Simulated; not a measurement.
# Gd2Ga4, a composed functional: a self-consistent calculation at fixed positions

Program: an electronic-structure code (development build), plane waves with its own PAW datasets. The cell is disordered. It was generated, and needn't be a real material.

## Input

Lengths are in Å, energies in eV and positions fractional. Keys for the starting density, mixing and convergence are left out.

```yaml
crystal:
  lattice:
    - [5.471191, -0.590013, 0.197131]
    - [-0.475058, 4.936041, -0.126797]
    - [0.077925, -1.441293, 5.377319]
  atoms:
    - { symbol: Gd, position: [0.787701, 0.897962, 0.256321] }
    - { symbol: Gd, position: [0.530037, 0.232, 0.919153] }
    - { symbol: Ga, position: [0.235291, 0.688148, 0.993625] }
    - { symbol: Ga, position: [0.964645, 0.453232, 0.623254] }
    - { symbol: Ga, position: [0.463689, 0.501852, 0.51644] }
    - { symbol: Ga, position: [0.276049, 0.943885, 0.45025] }
kpoints:
  mp_grid: { grid: [4, 4, 4], shift: [0.0, 0.5, 0.0] }
magnetization:
  spin_polarized: false
scf:
  occupations: { method: gaussian, width: 0.0562 }
  lower_state_search: standard
hamiltonian:
  pseudopotentials: { kind: paw }
  xc: { exchange: r2scan, correlation: pbe }
basis:
  ecutwfc: 500
```

## Result

- Free energy: -33833.6468 eV per cell, -5638.9411 eV per atom (its zero depends on the PAW datasets)
- Energy extrapolated to zero smearing: -33833.6432 eV per cell
- Valence electrons: 88
- k-points at the start of the run: 32
- Spin: not polarised

Electrons near each atom are the smooth valence density's integral over a sphere (radii in Å: Gd 1.40, Ga 1.40). The spheres may overlap, only waves up to 11 Å⁻¹ are summed, and the values aren't ionic charges.

| Atom | Electrons |
|---|---|
| Gd 1 | 15.90 |
| Gd 2 | 15.92 |
| Ga 3 | 12.16 |
| Ga 4 | 11.98 |
| Ga 5 | 12.01 |
| Ga 6 | 12.14 |

Long-wave Fourier components of the smooth valence density, as its integral over the cell times exp(-iG·r), in electrons:

| h k l | d, Å | Re | Im |
|---|---|---|---|
| 1 0 0 | 5.391 | -11.8 | -5.66 |
| 0 0 1 | 5.338 | -6.75 | -1.44 |
| 0 1 0 | 4.671 | -2.66 | 5.48 |
| 0 1 -1 | 4.120 | -12.0 | 17.9 |
| 1 -1 0 | 3.916 | -9.22 | -6.85 |
| 1 0 1 | 3.832 | 1.39 | -0.87 |
| 1 0 -1 | 3.756 | -12.3 | 3.90 |
| 1 -1 1 | 3.607 | -1.02 | -18.0 |
| 1 1 0 | 3.240 | 7.67 | 13.8 |
| 0 1 1 | 3.116 | 18.7 | -20.3 |
| 1 1 -1 | 3.019 | -0.56 | 23.1 |
| 1 -1 -1 | 2.843 | -17.4 | 12.1 |
| 2 0 0 | 2.696 | -0.27 | 9.39 |
| 0 0 2 | 2.669 | 19.2 | 4.36 |

This state isn't known to be the ground state.
